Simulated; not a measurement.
# AsAg, r2SCAN: a self-consistent calculation at fixed positions

Program: an electronic-structure code (development build), plane waves with its own PAW datasets. The cell is a crystal's, with a point defect. It was generated, and needn't be a real material.

## Input

Lengths are in Å, energies in eV and positions fractional. Keys for the starting density, mixing and convergence are left out.

```yaml
crystal:
  lattice:
    - [-0.292317, 3.034646, 3.063113]
    - [2.812266, -0.160247, 2.931043]
    - [2.872666, 2.962975, -0.220647]
  atoms:
    - { symbol: As, position: [0.965667, 0.058661, 0.006829] }
    - { symbol: Ag, position: [0.327527, 0.206181, 0.271652] }
kpoints:
  mp_grid: { grid: [5, 5, 5], shift: [0.5, 0.0, 0.5] }
magnetization:
  spin_polarized: false
scf:
  occupations: { method: fermi_dirac }
  lower_state_search: "off"
hamiltonian:
  pseudopotentials: { kind: paw }
  xc: r2scan
basis:
  ecutwfc: 500
```

## Result

- Free energy: -12467.0672 eV per cell, -6233.5336 eV per atom (its zero depends on the PAW datasets)
- Energy extrapolated to zero smearing: -12467.0385 eV per cell
- Valence electrons: 34
- k-points at the start of the run: 63
- Spin: not polarised

Electrons near each atom are the smooth valence density's integral over a sphere (radii in Å: As 1.40, Ag 1.40). The spheres may overlap, only waves up to 11 Å⁻¹ are summed, and the values aren't ionic charges.

| Atom | Electrons |
|---|---|
| As 1 | 13.86 |
| Ag 2 | 18.05 |

Long-wave Fourier components of the smooth valence density, as its integral over the cell times exp(-iG·r), in electrons:

| h k l | d, Å | Re | Im |
|---|---|---|---|
| 1 0 0 | 3.721 | 4.27 | -10.3 |
| 0 0 1 | 3.600 | 9.17 | -14.4 |
| 0 1 0 | 3.508 | 14.0 | -17.3 |
| 1 1 1 | 3.267 | 14.9 | 10.5 |
| 1 1 0 | 3.090 | -2.51 | 1.15 |
| 1 0 1 | 3.071 | -0.42 | 9.19 |
| 0 1 1 | 2.967 | -3.29 | -5.73 |
| 1 0 -1 | 2.278 | 16.9 | -1.35 |
| 1 -1 0 | 2.223 | 13.5 | -2.26 |
| 0 1 -1 | 2.218 | 16.2 | 1.28 |
| 2 1 1 | 2.141 | 13.7 | -6.62 |
| 1 1 2 | 2.054 | 14.8 | -5.76 |
| 1 2 1 | 2.025 | 14.7 | -4.52 |
| 1 1 -1 | 1.924 | 6.17 | -8.63 |

This state isn't known to be the ground state.
